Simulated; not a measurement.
# Pr2Pd2VC, PBE: a self-consistent calculation at fixed positions

Program: an electronic-structure code (development build), plane waves with its own PAW datasets. The cell is a known structure type with other elements put in, then strained and with its atoms displaced. It was generated, and needn't be a real material.

## Input

Lengths are in Å, energies in eV and positions fractional. Keys for the starting density, mixing and convergence are left out.

```yaml
crystal:
  lattice:
    - [-2.162598, 3.403978, 4.738439]
    - [4.189941, -0.248403, 0.108612]
    - [1.794704, 2.705159, -4.426998]
  atoms:
    - { symbol: Pr, position: [0.198151, 0.700362, 0.822458] }
    - { symbol: Pr, position: [0.800117, 0.301415, 0.197509] }
    - { symbol: Pd, position: [0.303436, 0.99935, 0.301928] }
    - { symbol: Pd, position: [0.705946, 0.988935, 0.7012] }
    - { symbol: V, position: [0.48829, 0.492413, 0.488923] }
    - { symbol: C, position: [0.014452, 0.018485, 0.000918] }
kpoints:
  mp_grid: { grid: [4, 5, 4], shift: [0.5, 0.5, 0.5] }
magnetization:
  spin_polarized: false
scf:
  occupations: { method: fermi_dirac }
  lower_state_search: "off"
hamiltonian:
  pseudopotentials: { kind: paw }
  xc: pbe
basis:
  ecutwfc: 420
```

## Result

- Free energy: -30976.0574 eV per cell, -5162.6762 eV per atom (its zero depends on the PAW datasets)
- Energy extrapolated to zero smearing: -30975.5965 eV per cell
- Valence electrons: 79
- k-points at the start of the run: 40
- Spin: not polarised

Electrons near each atom are the smooth valence density's integral over a sphere (radii in Å: Pr 1.40, Pd 1.40, V 1.40, C 1.06). The spheres may overlap, only waves up to 11 Å⁻¹ are summed, and the values aren't ionic charges.

| Atom | Electrons |
|---|---|
| Pr 1 | 10.44 |
| Pr 2 | 10.41 |
| Pd 3 | 18.07 |
| Pd 4 | 17.91 |
| V 5 | 12.45 |
| C 6 | 4.04 |

Long-wave Fourier components of the smooth valence density, as its integral over the cell times exp(-iG·r), in electrons:

| h k l | d, Å | Re | Im |
|---|---|---|---|
| 1 0 0 | 5.321 | -11.0 | -0.81 |
| 0 0 1 | 4.835 | -9.87 | -1.09 |
| 1 0 -1 | 4.613 | 30.2 | -1.75 |
| 0 1 0 | 3.882 | 15.8 | 0.24 |
| 1 -1 -1 | 3.711 | 14.4 | -1.41 |
| 1 -1 0 | 3.645 | -9.14 | 0.67 |
| 0 1 1 | 3.248 | -9.52 | 1.35 |
| 1 0 1 | 3.026 | 3.03 | 1.05 |
| 2 -1 -1 | 2.874 | 12.3 | 1.24 |
| 2 0 -1 | 2.865 | -21.2 | -1.34 |
| 0 1 -1 | 2.846 | 11.8 | -0.28 |
| 1 1 0 | 2.795 | 10.7 | 0.45 |
| 2 0 0 | 2.661 | -15.0 | 1.64 |
| 1 0 -2 | 2.634 | -20.1 | -0.69 |

This state isn't known to be the ground state.
